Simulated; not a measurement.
# S2Ba2, r2SCAN: a self-consistent calculation at fixed positions

Program: an electronic-structure code (development build), plane waves with its own PAW datasets. The cell is a known structure type with other elements put in, at an estimated volume. It was generated, and needn't be a real material.

## Input

Lengths are in Å, energies in eV and positions fractional. Keys for the starting density, mixing and convergence are left out.

```yaml
crystal:
  lattice:
    - [4.79411, 0.0, 0.0]
    - [0.0, 4.79411, 0.0]
    - [0.0, 0.0, 3.484643]
  atoms:
    - { symbol: S, position: [0.0, 0.0, 0.0] }
    - { symbol: S, position: [0.5, 0.5, 0.0] }
    - { symbol: Ba, position: [0.0, 0.5, 0.4] }
    - { symbol: Ba, position: [0.5, 0.0, 0.6] }
kpoints:
  mp_grid: { grid: [4, 4, 5], shift: [0.0, 0.0, 0.0] }
magnetization:
  spin_polarized: false
scf:
  occupations: { method: fermi_dirac }
  lower_state_search: "off"
hamiltonian:
  pseudopotentials: { kind: paw }
  xc: r2scan
basis:
  ecutwfc: 500
```

## Result

- Free energy: -13746.3947 eV per cell, -3436.5987 eV per atom (its zero depends on the PAW datasets)
- Energy extrapolated to zero smearing: -13746.3946 eV per cell
- Valence electrons: 32
- k-points at the start of the run: 18
- Spin: not polarised

Electrons near each atom are the smooth valence density's integral over a sphere (radii in Å: S 1.32, Ba 1.40). The spheres may overlap, only waves up to 11 Å⁻¹ are summed, and the values aren't ionic charges.

| Atom | Electrons |
|---|---|
| S 1 | 5.67 |
| S 2 | 5.67 |
| Ba 3 | 7.63 |
| Ba 4 | 7.63 |

Long-wave Fourier components of the smooth valence density, as its integral over the cell times exp(-iG·r), in electrons:

| h k l | d, Å | Re | Im |
|---|---|---|---|
| 0 0 1 | 3.485 | -0.23 | 0.00 |
| 1 1 0 | 3.390 | -1.79 | 0.00 |
| 1 -1 0 | 3.390 | -1.79 | 0.00 |
| 0 1 1 | 2.819 | 0.00 | 3.55 |
| 0 1 -1 | 2.819 | 0.00 | -3.55 |
| 1 0 1 | 2.819 | 0.00 | -3.55 |
| 1 0 -1 | 2.819 | 0.00 | 3.55 |
| 1 1 1 | 2.430 | 6.83 | 0.00 |
| 1 1 -1 | 2.430 | 6.83 | 0.00 |
| 1 -1 1 | 2.430 | 6.83 | 0.00 |
| 1 -1 -1 | 2.430 | 6.83 | 0.00 |
| 0 2 0 | 2.397 | 7.30 | 0.00 |
| 2 0 0 | 2.397 | 7.30 | 0.00 |
| 0 2 1 | 1.975 | -0.06 | 0.00 |

This state isn't known to be the ground state.
